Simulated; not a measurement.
# Pb2Al4Tl8, PBE: a self-consistent calculation at fixed positions

Program: an electronic-structure code (development build), plane waves with its own PAW datasets. The cell is a known structure type with other elements put in, then strained and with its atoms displaced. It was generated, and needn't be a real material.

## Input

Lengths are in Å, energies in eV and positions fractional. Keys for the starting density, mixing and convergence are left out.

```yaml
crystal:
  lattice:
    - [-10.587093, -0.013247, -0.021822]
    - [0.013081, -0.001581, 6.343069]
    - [0.013771, 5.774299, 3.170095]
  atoms:
    - { symbol: Pb, position: [0.759119, 0.98764, 0.046968] }
    - { symbol: Pb, position: [0.270073, 0.040165, 0.930148] }
    - { symbol: Al, position: [0.941454, 0.381094, 0.335] }
    - { symbol: Al, position: [0.043954, 0.692091, 0.649907] }
    - { symbol: Al, position: [0.552342, 0.350901, 0.333062] }
    - { symbol: Al, position: [0.439897, 0.718416, 0.653348] }
    - { symbol: Tl, position: [0.950312, 0.007768, 0.366256] }
    - { symbol: Tl, position: [0.051053, 0.363693, 0.622813] }
    - { symbol: Tl, position: [0.557625, 0.019484, 0.360127] }
    - { symbol: Tl, position: [0.432063, 0.349729, 0.609576] }
    - { symbol: Tl, position: [0.007803, 0.605275, 0.011958] }
    - { symbol: Tl, position: [0.504507, 0.643954, 0.972199] }
    - { symbol: Tl, position: [0.75149, 0.511512, 0.353921] }
    - { symbol: Tl, position: [0.241777, 0.848729, 0.625257] }
kpoints:
  mp_grid: { grid: [2, 3, 3], shift: [0.0, 0.5, 0.5] }
magnetization:
  spin_polarized: false
scf:
  occupations: { method: fermi_dirac }
  lower_state_search: "off"
hamiltonian:
  pseudopotentials: { kind: paw }
  xc: pbe
basis:
  ecutwfc: 420
```

## Result

- Free energy: -117489.0179 eV per cell, -8392.0727 eV per atom (its zero depends on the PAW datasets)
- Energy extrapolated to zero smearing: -117488.8868 eV per cell
- Valence electrons: 144
- k-points at the start of the run: 10
- Spin: not polarised

Electrons near each atom are the smooth valence density's integral over a sphere (radii in Å: Pb 1.40, Al 1.40, Tl 1.40). The spheres may overlap, only waves up to 11 Å⁻¹ are summed, and the values aren't ionic charges.

| Atom | Electrons |
|---|---|
| Pb 1 | 12.04 |
| Pb 2 | 12.08 |
| Al 3 | 3.90 |
| Al 4 | 3.54 |
| Al 5 | 3.68 |
| Al 6 | 3.47 |
| Tl 7 | 11.67 |
| Tl 8 | 11.71 |
| Tl 9 | 11.74 |
| Tl 10 | 11.63 |
| Tl 11 | 11.78 |
| Tl 12 | 11.75 |
| Tl 13 | 11.70 |
| Tl 14 | 11.70 |

Long-wave Fourier components of the smooth valence density, as its integral over the cell times exp(-iG·r), in electrons:

| h k l | d, Å | Re | Im |
|---|---|---|---|
| 1 0 0 | 10.587 | 0.57 | -0.87 |
| 0 0 1 | 5.775 | -5.63 | -0.48 |
| 0 1 0 | 5.561 | 7.37 | 4.68 |
| 0 1 1 | 5.559 | 5.20 | 9.43 |
| 2 0 0 | 5.293 | 15.1 | 2.78 |
| 1 0 -1 | 5.075 | -36.0 | 4.57 |
| 1 0 1 | 5.064 | 33.6 | 0.61 |
| 1 -1 -1 | 4.931 | 0.84 | 7.47 |
| 1 -1 0 | 4.928 | -4.11 | -4.83 |
| 1 1 0 | 4.918 | -2.55 | -4.44 |
| 1 1 1 | 4.912 | -0.56 | 2.72 |
| 2 0 -1 | 3.907 | -7.67 | 2.53 |
| 2 0 1 | 3.897 | -10.0 | -0.21 |
| 2 -1 -1 | 3.843 | -25.6 | 7.26 |

This state isn't known to be the ground state.
